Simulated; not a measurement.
# NaSe, PBE: a self-consistent calculation at fixed positions

Program: an electronic-structure code (development build), plane waves with its own PAW datasets. The cell is a known structure type with other elements put in, then strained and with its atoms displaced. It was generated, and needn't be a real material.

## Input

Lengths are in Å, energies in eV and positions fractional. Keys for the starting density, mixing and convergence are left out.

```yaml
crystal:
  lattice:
    - [0.022592, 2.737117, 2.623709]
    - [2.865594, 0.052547, 2.593753]
    - [2.946243, 2.78781, -0.028101]
  atoms:
    - { symbol: Na, position: [0.989557, 0.99091, 0.013991] }
    - { symbol: Se, position: [0.242338, 0.241772, 0.260856] }
kpoints:
  mp_grid: { grid: [6, 6, 6], shift: [0.5, 0.0, 0.0] }
magnetization:
  spin_polarized: false
scf:
  occupations: { method: fermi_dirac, width: 0.1184 }
  lower_state_search: "off"
hamiltonian:
  pseudopotentials: { kind: paw }
  xc: pbe
basis:
  ecutwfc: 420
```

## Result

- Free energy: -6954.4601 eV per cell, -3477.2300 eV per atom (its zero depends on the PAW datasets)
- Energy extrapolated to zero smearing: -6954.3982 eV per cell
- Valence electrons: 25
- k-points at the start of the run: 108
- Spin: not polarised

Electrons near each atom are the smooth valence density's integral over a sphere (radii in Å: Na 1.40, Se 1.40). The spheres may overlap, only waves up to 11 Å⁻¹ are summed, and the values aren't ionic charges.

| Atom | Electrons |
|---|---|
| Na 1 | 8.95 |
| Se 2 | 15.02 |

Long-wave Fourier components of the smooth valence density, as its integral over the cell times exp(-iG·r), in electrons:

| h k l | d, Å | Re | Im |
|---|---|---|---|
| 0 0 1 | 3.227 | 6.02 | -12.0 |
| 1 1 1 | 3.184 | 6.43 | 11.6 |
| 1 0 0 | 3.154 | 7.29 | -10.8 |
| 0 1 0 | 3.109 | 7.29 | -10.8 |
| 0 1 1 | 2.893 | -4.05 | -0.03 |
| 1 0 1 | 2.735 | -3.82 | 0.06 |
| 1 1 0 | 2.622 | -3.63 | -0.21 |
| 1 1 2 | 2.025 | 13.2 | -0.57 |
| 1 0 -1 | 1.964 | 12.8 | 1.68 |
| 1 -1 0 | 1.952 | 12.8 | 0.02 |
| 1 2 1 | 1.923 | 12.6 | 1.09 |
| 2 1 1 | 1.894 | 12.4 | 1.10 |
| 0 1 -1 | 1.892 | 12.4 | 1.61 |
| 0 1 2 | 1.747 | 5.27 | 6.10 |

This state isn't known to be the ground state.
